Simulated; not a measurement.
# Pb4Cl2O2F2, revPBE: a self-consistent calculation at fixed positions

Program: an electronic-structure code (development build), plane waves with its own PAW datasets. The cell is a crystal's, with a point defect. It was generated, and needn't be a real material.

## Input

Lengths are in Å, energies in eV and positions fractional. Keys for the starting density, mixing and convergence are left out.

```yaml
crystal:
  lattice:
    - [-5.784025, 0.00865, 0.011512]
    - [0.008657, -5.805603, -0.005849]
    - [-0.016944, 2.909205, 6.299251]
  atoms:
    - { symbol: Pb, position: [0.768995, 0.875953, 0.281108] }
    - { symbol: Pb, position: [0.206635, 0.400348, 0.279758] }
    - { symbol: Pb, position: [0.765212, 0.602428, 0.699514] }
    - { symbol: Pb, position: [0.232503, 0.094802, 0.710795] }
    - { symbol: Cl, position: [0.013168, 0.218985, 0.473757] }
    - { symbol: O, position: [0.016969, 0.747893, 0.496398] }
    - { symbol: F, position: [0.495468, 0.23869, 0.499802] }
    - { symbol: F, position: [0.489942, 0.74045, 0.483024] }
    - { symbol: O, position: [0.781829, 0.236871, 0.004039] }
    - { symbol: Cl, position: [0.206281, 0.781067, 0.000461] }
kpoints:
  mp_grid: { grid: [3, 4, 3], shift: [0.5, 0.5, 0.0] }
magnetization:
  spin_polarized: false
scf:
  occupations: { method: fermi_dirac }
  lower_state_search: "off"
hamiltonian:
  pseudopotentials: { kind: paw }
  xc: revpbe
basis:
  ecutwfc: 420
```

## Result

- Free energy: -52588.6180 eV per cell, -5258.8618 eV per atom (its zero depends on the PAW datasets)
- Energy extrapolated to zero smearing: -52588.6159 eV per cell
- Valence electrons: 96
- k-points at the start of the run: 18
- Spin: not polarised

Electrons near each atom are the smooth valence density's integral over a sphere (radii in Å: Pb 1.40, Cl 1.28, O 0.95, F 0.96). The spheres may overlap, only waves up to 11 Å⁻¹ are summed, and the values aren't ionic charges.

| Atom | Electrons |
|---|---|
| Pb 1 | 11.94 |
| Pb 2 | 12.03 |
| Pb 3 | 11.83 |
| Pb 4 | 11.93 |
| Cl 5 | 6.67 |
| O 6 | 5.65 |
| F 7 | 6.69 |
| F 8 | 6.69 |
| O 9 | 5.34 |
| Cl 10 | 6.19 |

Long-wave Fourier components of the smooth valence density, as its integral over the cell times exp(-iG·r), in electrons:

| h k l | d, Å | Re | Im |
|---|---|---|---|
| 0 0 1 | 6.296 | -23.7 | -2.55 |
| 1 0 0 | 5.784 | 7.59 | -1.32 |
| 0 1 -1 | 5.276 | 0.42 | -2.67 |
| 0 1 0 | 5.268 | 1.87 | 1.60 |
| 1 0 1 | 4.268 | 4.00 | -0.86 |
| 1 0 -1 | 4.251 | 3.12 | 3.25 |
| 1 -1 1 | 3.907 | 15.3 | 1.62 |
| 1 -1 0 | 3.897 | 12.5 | -1.89 |
| 1 1 0 | 3.893 | -12.4 | -1.55 |
| 1 1 -1 | 3.890 | -11.8 | -1.57 |
| 0 1 -2 | 3.405 | 2.12 | -1.23 |
| 0 1 1 | 3.398 | 1.63 | -1.29 |
| 0 0 2 | 3.148 | 0.09 | -0.14 |
| 1 -1 2 | 2.941 | -34.6 | -3.30 |

This state isn't known to be the ground state.
